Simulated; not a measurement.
# SnSe3Ru2Zn, PBE +U: a self-consistent calculation at fixed positions

Program: an electronic-structure code (development build), plane waves with its own PAW datasets. The cell is a crystal's, with a point defect. It was generated, and needn't be a real material.

## Input

Lengths are in Å, energies in eV and positions fractional. Keys for the starting density, mixing and convergence are left out.

```yaml
crystal:
  lattice:
    - [0.001656, 5.808416, 0.001579]
    - [5.772443, 0.001656, -0.033816]
    - [2.92017, 2.903489, -5.70093]
  atoms:
    - { symbol: Sn, position: [0.499275, 0.49977, 0.026529] }
    - { symbol: Se, position: [0.385463, 0.348394, 0.738781] }
    - { symbol: Se, position: [0.599082, 0.10913, 0.282486] }
    - { symbol: Se, position: [0.145306, 0.642058, 0.254993] }
    - { symbol: Ru, position: [0.681916, 0.258117, 0.477986], spin: 2.0 }
    - { symbol: Ru, position: [0.246758, 0.732247, 0.520388], spin: -2.0 }
    - { symbol: Zn, position: [0.928172, 0.993899, 0.047825] }
kpoints:
  mp_grid: { grid: [4, 4, 3], shift: [0.5, 0.5, 0.5] }
magnetization:
  spin_polarized: true
scf:
  occupations: { method: methfessel_paxton, width: 0.2743 }
hamiltonian:
  pseudopotentials: { kind: paw }
  xc: pbe
  hubbard:
    sites: [{ species: Ru, l: d, u_eff: 2.82 }]
    projectors: all-electron-ortho-atomic
total_charge: -2
basis:
  ecutwfc: 420
```

## Result

- Free energy: -37481.7512 eV per cell, -5354.5359 eV per atom (its zero depends on the PAW datasets)
- Energy extrapolated to zero smearing: -37481.7544 eV per cell
- Valence electrons: 108
- k-points at the start of the run: 24
- Spin: collinear
- Total spin moment of the cell: about -0.1 μB

Electrons near each atom are the smooth valence density's integral over a sphere (radii in Å: Sn 1.40, Se 1.40, Ru 1.40, Zn 1.40). The spheres may overlap, only waves up to 11 Å⁻¹ are summed, and the values aren't ionic charges. The spin moments are the program's own, from other spheres that don't overlap.

| Atom | Electrons | Spin moment, μB |
|---|---|---|
| Sn 1 | 12.45 | -0.01 |
| Se 2 | 15.45 | 0.01 |
| Se 3 | 15.91 | 0.01 |
| Se 4 | 15.33 | 0.01 |
| Ru 5 | 15.64 | 0.94 |
| Ru 6 | 15.24 | -1.04 |
| Zn 7 | 11.28 | -0.01 |

Long-wave Fourier components of the smooth valence density, as its integral over the cell times exp(-iG·r), in electrons:

| h k l | d, Å | Re | Im |
|---|---|---|---|
| 0 0 1 | 5.684 | -10.0 | -19.1 |
| 1 0 0 | 5.174 | -20.5 | -8.68 |
| 1 0 1 | 5.171 | 16.6 | -3.07 |
| 0 1 1 | 5.171 | 9.66 | -8.42 |
| 0 1 0 | 5.123 | -9.05 | -8.80 |
| 1 1 1 | 4.096 | 9.20 | -10.7 |
| 1 -1 0 | 4.093 | -17.0 | -4.04 |
| 1 1 2 | 3.335 | 33.9 | -32.4 |
| 1 -1 -1 | 3.335 | 35.8 | -22.8 |
| 1 1 0 | 3.311 | 35.3 | 43.3 |
| 1 -1 1 | 3.308 | 40.5 | 37.8 |
| 0 1 2 | 3.185 | 9.49 | 9.07 |
| 1 0 -1 | 3.175 | -3.23 | 10.7 |
| 1 0 2 | 3.173 | -1.71 | 7.39 |

This state isn't known to be the ground state.
